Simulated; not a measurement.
# Ag2Ga2S4, a composed functional: a self-consistent calculation at fixed positions

Program: an electronic-structure code (development build), plane waves with its own PAW datasets. The cell is a known structure type with other elements put in, then strained and with its atoms displaced. It was generated, and needn't be a real material.

## Input

Lengths are in Å, energies in eV and positions fractional. Keys for the starting density, mixing and convergence are left out.

```yaml
crystal:
  lattice:
    - [-0.079074, 5.475547, 0.032334]
    - [5.477757, -0.079074, 0.012694]
    - [2.686911, 2.666574, -5.324295]
  atoms:
    - { symbol: Ag, position: [0.043432, 0.025767, 0.979969] }
    - { symbol: Ag, position: [0.769117, 0.227402, 0.485692] }
    - { symbol: Ga, position: [0.506571, 0.510666, 0.964908] }
    - { symbol: Ga, position: [0.228741, 0.773514, 0.509954] }
    - { symbol: S, position: [0.375168, 0.42197, 0.734642] }
    - { symbol: S, position: [0.649155, 0.075963, 0.213766] }
    - { symbol: S, position: [0.904869, 0.847837, 0.717358] }
    - { symbol: S, position: [0.13654, 0.627249, 0.220141] }
kpoints:
  mp_grid: { grid: [2, 2, 2], shift: [0, 0, 0] }
magnetization:
  spin_polarized: false
scf:
  occupations: { method: fermi_dirac, width: 0.0106 }
hamiltonian:
  pseudopotentials: { kind: paw }
  xc: { preset: r2scan0, exx: 0.138 }
basis:
  ecutwfc: 500
```

## Result

The hybrid ran on the mesh above. Its free energy and density were then corrected to a 4×4×4 mesh, by adding the change that an r2SCAN run showed between the two meshes.

- Free energy: -26411.8461 eV per cell, -3301.4808 eV per atom (its zero depends on the PAW datasets)
- Valence electrons: 88
- k-points at the start of the run: 8
- Spin: not polarised

Electrons near each atom are the smooth valence density's integral over a sphere (radii in Å: Ag 1.40, Ga 1.40, S 1.32). The spheres may overlap, only waves up to 11 Å⁻¹ are summed, and the values aren't ionic charges.

| Atom | Electrons |
|---|---|
| Ag 1 | 18.51 |
| Ag 2 | 18.21 |
| Ga 3 | 12.23 |
| Ga 4 | 12.60 |
| S 5 | 5.67 |
| S 6 | 5.53 |
| S 7 | 5.81 |
| S 8 | 5.49 |

Long-wave Fourier components of the smooth valence density, as the integral over the cell of the density times exp(-iG·r), in electrons:

| h k l | d, Å | Re | Im |
|---|---|---|---|
| 0 0 1 | 5.346 | 0.20 | 3.73 |
| 1 0 0 | 4.896 | 8.71 | 0.82 |
| 0 1 0 | 4.884 | 8.29 | -4.27 |
| 0 1 1 | 4.864 | -0.89 | 0.07 |
| 1 0 1 | 4.849 | 4.22 | -9.29 |
| 1 -1 0 | 3.929 | 0.73 | 1.29 |
| 1 1 1 | 3.817 | -0.86 | -2.36 |
| 1 -1 -1 | 3.173 | 39.4 | -16.7 |
| 1 -1 1 | 3.158 | 43.7 | 13.4 |
| 1 1 0 | 3.124 | 43.9 | 4.84 |
| 1 1 2 | 3.089 | 46.1 | -8.29 |
| 1 0 -1 | 3.003 | -2.22 | -6.46 |
| 0 1 -1 | 2.994 | 2.40 | 3.72 |
| 0 1 2 | 2.981 | 12.0 | -7.45 |

This state isn't known to be the ground state.
